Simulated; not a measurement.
# CoAl, r2SCAN: a self-consistent calculation at fixed positions

Program: an electronic-structure code (development build), plane waves with its own PAW datasets. The cell is a known structure type with other elements put in, at an estimated volume. It was generated, and needn't be a real material.

## Input

Lengths are in Å, energies in eV and positions fractional. Keys for the starting density, mixing and convergence are left out.

```yaml
crystal:
  lattice:
    - [2.909618, 0.0, 0.0]
    - [0.0, 2.909618, 0.0]
    - [0.0, 0.0, 2.909618]
  atoms:
    - { symbol: Co, position: [0.5, 0.5, 0.5] }
    - { symbol: Al, position: [0.0, 0.0, 0.0] }
kpoints:
  mp_grid: { grid: [6, 6, 6], shift: [0.5, 0.5, 0.5] }
magnetization:
  spin_polarized: false
scf:
  occupations: { method: fermi_dirac }
  lower_state_search: "off"
hamiltonian:
  pseudopotentials: { kind: paw }
  xc: r2scan
basis:
  ecutwfc: 500
```

## Result

- Free energy: -5672.9347 eV per cell, -2836.4673 eV per atom (its zero depends on the PAW datasets)
- Energy extrapolated to zero smearing: -5672.9231 eV per cell
- Valence electrons: 20
- k-points at the start of the run: 10
- Spin: not polarised

Electrons near each atom are the smooth valence density's integral over a sphere (radii in Å: Co 1.39, Al 1.40). The spheres may overlap, only waves up to 11 Å⁻¹ are summed, and the values aren't ionic charges.

| Atom | Electrons |
|---|---|
| Co 1 | 16.82 |
| Al 2 | 2.45 |

Long-wave Fourier components of the smooth valence density, as its integral over the cell times exp(-iG·r), in electrons:

| h k l | d, Å | Re | Im |
|---|---|---|---|
| 0 0 1 | 2.910 | -12.0 | 0.00 |
| 0 1 0 | 2.910 | -12.0 | 0.00 |
| 1 0 0 | 2.910 | -12.0 | 0.00 |
| 0 1 1 | 2.057 | 9.65 | 0.00 |
| 0 1 -1 | 2.057 | 9.65 | 0.00 |
| 1 0 1 | 2.057 | 9.65 | 0.00 |
| 1 0 -1 | 2.057 | 9.65 | 0.00 |
| 1 1 0 | 2.057 | 9.65 | 0.00 |
| 1 -1 0 | 2.057 | 9.65 | 0.00 |
| 1 1 1 | 1.680 | -8.25 | 0.00 |
| 1 1 -1 | 1.680 | -8.25 | 0.00 |
| 1 -1 1 | 1.680 | -8.25 | 0.00 |
| 1 -1 -1 | 1.680 | -8.25 | 0.00 |
| 0 0 2 | 1.455 | 6.70 | 0.00 |

This state isn't known to be the ground state.
